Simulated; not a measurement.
# Pt2CdSr2, PBE with spin-orbit coupling: a self-consistent calculation at fixed positions

Program: an electronic-structure code (development build), plane waves with its own PAW datasets. The cell matches entry 2241454 of the Crystallography Open Database, at 0.992 times its volume per atom.

## Input

Lengths are in Å, energies in eV and positions fractional. Keys for the starting density, mixing and convergence are left out.

```yaml
crystal:
  lattice:
    - [-2.273579, 2.959453, 4.581166]
    - [4.547159, 0.0, 0.0]
    - [2.273579, 2.959453, -4.581166]
  atoms:
    - { symbol: Pt, position: [0.73034, 0.5, 0.73034] }
    - { symbol: Pt, position: [0.26966, 0.5, 0.26966] }
    - { symbol: Cd, position: [0.0, 0.0, 0.0] }
    - { symbol: Sr, position: [0.69995, 0.19995, 0.30005] }
    - { symbol: Sr, position: [0.30005, 0.80005, 0.69995] }
kpoints:
  mp_grid: { grid: [4, 5, 4], shift: [0.5, 0.5, 0.5] }
magnetization:
  noncollinear: true
  spin_orbit: true
scf:
  occupations: { method: fermi_dirac }
hamiltonian:
  pseudopotentials: { kind: paw_fr }
  xc: pbe
basis:
  ecutwfc: 420
```

## Result

- Free energy: -40465.6730 eV per cell, -8093.1346 eV per atom (its zero depends on the PAW datasets)
- Energy extrapolated to zero smearing: -40465.6356 eV per cell
- Valence electrons: 76
- k-points at the start of the run: 26
- Spin: spinor wavefunctions, with every site's spin moment under 0.01 μB

Electrons near each atom are the smooth valence density's integral over a sphere (radii in Å: Pt 1.40, Cd 1.40, Sr 1.40). The spheres may overlap, only waves up to 11 Å⁻¹ are summed, and the values aren't ionic charges.

| Atom | Electrons |
|---|---|
| Pt 1 | 16.93 |
| Pt 2 | 16.93 |
| Cd 3 | 18.87 |
| Sr 4 | 8.09 |
| Sr 5 | 8.09 |

Long-wave Fourier components of the smooth valence density, as its integral over the cell times exp(-iG·r), in electrons:

| h k l | d, Å | Re | Im |
|---|---|---|---|
| 0 0 1 | 4.972 | 8.92 | 0.00 |
| 1 0 0 | 4.972 | 8.92 | 0.00 |
| 1 0 -1 | 4.581 | 34.6 | 0.00 |
| 1 -1 -1 | 4.073 | -7.51 | 0.00 |
| 0 1 0 | 4.073 | -7.51 | 0.00 |
| 0 1 1 | 3.606 | 6.83 | 0.00 |
| 1 -1 0 | 3.606 | 6.83 | 0.00 |
| 1 0 1 | 2.959 | 1.67 | 0.00 |
| 1 -1 -2 | 2.833 | 22.4 | 0.00 |
| 0 1 -1 | 2.833 | 22.4 | 0.00 |
| 1 1 0 | 2.833 | 22.4 | 0.00 |
| 2 -1 -1 | 2.833 | 22.4 | 0.00 |
| 1 0 -2 | 2.714 | 16.7 | 0.00 |
| 2 0 -1 | 2.714 | 16.7 | 0.00 |

This state isn't known to be the ground state.
